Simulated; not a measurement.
# Dy2H2, a composed functional: a self-consistent calculation at fixed positions

Program: an electronic-structure code (development build), plane waves with its own PAW datasets. The cell is disordered. It was generated, and needn't be a real material.

## Input

Lengths are in Å, energies in eV and positions fractional. Keys for the starting density, mixing and convergence are left out.

```yaml
crystal:
  lattice:
    - [3.737477, -0.220524, 0.43864]
    - [0.432798, 3.590592, 0.50501]
    - [-0.305557, 0.57645, 4.60299]
  atoms:
    - { symbol: Dy, position: [0.633092, 0.19397, 0.839708] }
    - { symbol: Dy, position: [0.145056, 0.883379, 0.39528] }
    - { symbol: H, position: [0.110921, 0.398384, 0.974352] }
    - { symbol: H, position: [0.765537, 0.469262, 0.380261] }
kpoints:
  mp_grid: { grid: [5, 5, 4], shift: [0.5, 0.5, 0.5] }
magnetization:
  spin_polarized: false
scf:
  occupations: { method: cold, width: 0.2024 }
  lower_state_search: "off"
hamiltonian:
  pseudopotentials: { kind: paw }
  xc: { exchange: { rpbe: 0.31, pbe: 0.69 }, correlation: lda }
basis:
  ecutwfc: 420
```

## Result

- Free energy: -21396.4444 eV per cell, -5349.1111 eV per atom (its zero depends on the PAW datasets)
- Energy extrapolated to zero smearing: -21396.4539 eV per cell
- Valence electrons: 42
- k-points at the start of the run: 50
- Spin: not polarised

Electrons near each atom are the smooth valence density's integral over a sphere (radii in Å: Dy 1.40, H 0.66). The spheres may overlap, only waves up to 11 Å⁻¹ are summed, and the values aren't ionic charges.

| Atom | Electrons |
|---|---|
| Dy 1 | 18.11 |
| Dy 2 | 18.07 |
| H 3 | 0.70 |
| H 4 | 0.69 |

Long-wave Fourier components of the smooth valence density, as its integral over the cell times exp(-iG·r), in electrons:

| h k l | d, Å | Re | Im |
|---|---|---|---|
| 0 0 1 | 4.499 | -3.90 | 3.31 |
| 1 0 0 | 3.757 | -0.09 | -0.39 |
| 0 1 0 | 3.527 | 13.9 | -4.48 |
| 0 1 1 | 3.187 | 10.5 | -15.8 |
| 1 0 1 | 2.919 | -23.3 | -0.12 |
| 1 0 -1 | 2.850 | 3.24 | 23.0 |
| 1 1 0 | 2.663 | 16.2 | 7.46 |
| 1 1 1 | 2.530 | -16.6 | 4.89 |
| 0 1 -1 | 2.491 | -17.7 | -10.3 |
| 1 -1 0 | 2.489 | -11.3 | -15.0 |
| 1 -1 -1 | 2.342 | -0.94 | 14.7 |
| 0 0 2 | 2.249 | -1.12 | 19.5 |
| 0 1 2 | 2.155 | 2.04 | 14.2 |
| 1 1 -1 | 2.110 | 2.85 | 8.25 |

This state isn't known to be the ground state.
